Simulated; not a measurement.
# I2Br2H8, r2SCAN: a self-consistent calculation at fixed positions

Program: an electronic-structure code (development build), plane waves with its own PAW datasets. The cell is a slab in vacuum. It was generated, and needn't be a real material.

## Input

Lengths are in Å, energies in eV and positions fractional. Keys for the starting density, mixing and convergence are left out.

```yaml
crystal:
  lattice:
    - [6.23602, 0.0, 0.0]
    - [0.052561, -6.268659, 0.0]
    - [0.0, 0.0, 17.053623]
  atoms:
    - { symbol: I, position: [0.50054, 0.999803, 0.054111] }
    - { symbol: I, position: [0.000232, 0.504891, 0.042921] }
    - { symbol: Br, position: [0.003445, 0.998395, 0.178923] }
    - { symbol: Br, position: [0.499211, 0.500896, 0.176616] }
    - { symbol: H, position: [0.151723, 0.996757, 0.21752] }
    - { symbol: H, position: [0.509234, 0.350557, 0.21641] }
    - { symbol: H, position: [0.855241, 0.999584, 0.218924] }
    - { symbol: H, position: [0.505914, 0.644535, 0.217378] }
    - { symbol: H, position: [0.354861, 0.498142, 0.139662] }
    - { symbol: H, position: [0.004244, 0.848925, 0.140255] }
    - { symbol: H, position: [0.651566, 0.500952, 0.139985] }
    - { symbol: H, position: [0.004263, 0.145866, 0.139912] }
kpoints:
  mp_grid: { grid: [3, 3, 1], shift: [0.0, 0.5, 0.0] }
magnetization:
  spin_polarized: false
scf:
  occupations: { method: fermi_dirac }
  lower_state_search: "off"
hamiltonian:
  pseudopotentials: { kind: paw }
  xc: r2scan
basis:
  ecutwfc: 500
```

## Result

- Free energy: -20724.2061 eV per cell, -1727.0172 eV per atom (its zero depends on the PAW datasets)
- Energy extrapolated to zero smearing: -20724.1113 eV per cell
- Valence electrons: 56
- k-points at the start of the run: 5
- Spin: not polarised

Electrons near each atom are the smooth valence density's integral over a sphere (radii in Å: I 1.40, Br 1.40, H 0.66). The spheres may overlap, only waves up to 11 Å⁻¹ are summed, and the values aren't ionic charges.

| Atom | Electrons |
|---|---|
| I 1 | 15.02 |
| I 2 | 15.05 |
| Br 3 | 7.78 |
| Br 4 | 7.81 |
| H 5 | 1.04 |
| H 6 | 1.02 |
| H 7 | 1.02 |
| H 8 | 1.04 |
| H 9 | 1.08 |
| H 10 | 1.04 |
| H 11 | 1.05 |
| H 12 | 1.05 |

Long-wave Fourier components of the smooth valence density, as its integral over the cell times exp(-iG·r), in electrons:

| h k l | d, Å | Re | Im |
|---|---|---|---|
| 0 0 1 | 17.054 | 41.0 | -28.9 |
| 0 0 2 | 8.527 | 14.5 | -32.5 |
| 0 1 0 | 6.269 | -0.02 | 0.57 |
| 1 0 0 | 6.236 | 0.01 | -0.08 |
| 0 1 1 | 5.884 | -0.47 | -0.63 |
| 0 1 -1 | 5.884 | -0.88 | 1.63 |
| 1 0 1 | 5.857 | 0.45 | 1.01 |
| 1 0 -1 | 5.857 | 0.59 | -1.12 |
| 0 0 3 | 5.684 | 2.92 | -19.6 |
| 0 1 2 | 5.051 | -1.36 | -0.79 |
| 0 1 -2 | 5.051 | -1.98 | 1.46 |
| 1 0 2 | 5.033 | 1.33 | 1.38 |
| 1 0 -2 | 5.033 | 1.56 | -1.29 |
| 1 1 0 | 4.440 | -14.4 | 0.43 |

This state isn't known to be the ground state.
